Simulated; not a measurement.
# Rh2H2, PBE: a self-consistent calculation at fixed positions

Program: an electronic-structure code (development build), plane waves with its own PAW datasets. The cell is a known structure type with other elements put in, then strained and with its atoms displaced. It was generated, and needn't be a real material.

## Input

Lengths are in Å, energies in eV and positions fractional. Keys for the starting density, mixing and convergence are left out.

```yaml
crystal:
  lattice:
    - [3.918393, -0.0189, 0.03696]
    - [-0.011717, 2.442304, -0.014897]
    - [0.03994, -0.025967, 4.239721]
  atoms:
    - { symbol: Rh, position: [0.245196, 0.490981, 0.66318] }
    - { symbol: Rh, position: [0.753318, 0.48876, 0.331155] }
    - { symbol: H, position: [0.244668, 0.9937, 0.172484] }
    - { symbol: H, position: [0.746004, 0.002491, 0.834232] }
kpoints:
  mp_grid: { grid: [5, 7, 4], shift: [0.5, 0.0, 0.0] }
magnetization:
  spin_polarized: false
scf:
  occupations: { method: fermi_dirac }
  lower_state_search: "off"
hamiltonian:
  pseudopotentials: { kind: paw }
  xc: pbe
basis:
  ecutwfc: 420
```

## Result

- Free energy: -12833.8674 eV per cell, -3208.4668 eV per atom (its zero depends on the PAW datasets)
- Energy extrapolated to zero smearing: -12833.8026 eV per cell
- Valence electrons: 36
- k-points at the start of the run: 71
- Spin: not polarised

Electrons near each atom are the smooth valence density's integral over a sphere (radii in Å: Rh 1.40, H 0.66). The spheres may overlap, only waves up to 11 Å⁻¹ are summed, and the values aren't ionic charges.

| Atom | Electrons |
|---|---|
| Rh 1 | 16.41 |
| Rh 2 | 16.41 |
| H 3 | 0.48 |
| H 4 | 0.48 |

Long-wave Fourier components of the smooth valence density, as its integral over the cell times exp(-iG·r), in electrons:

| h k l | d, Å | Re | Im |
|---|---|---|---|
| 0 0 1 | 4.239 | -12.7 | -0.25 |
| 1 0 0 | 3.918 | 0.66 | 0.00 |
| 1 0 1 | 2.904 | 16.6 | 0.39 |
| 1 0 -1 | 2.851 | -16.9 | 0.29 |
| 0 1 0 | 2.442 | -16.4 | -1.10 |
| 0 1 -1 | 2.127 | 7.84 | 0.35 |
| 0 0 2 | 2.119 | -7.47 | -0.24 |
| 0 1 1 | 2.105 | 7.58 | 0.58 |
| 1 -1 0 | 2.081 | -0.48 | 0.03 |
| 1 1 0 | 2.064 | -0.23 | -0.02 |
| 2 0 0 | 1.959 | -13.7 | -0.16 |
| 1 -1 1 | 1.883 | -10.8 | 0.42 |
| 1 0 2 | 1.879 | -11.2 | -0.42 |
| 1 1 -1 | 1.856 | 10.8 | 0.55 |

This state isn't known to be the ground state.
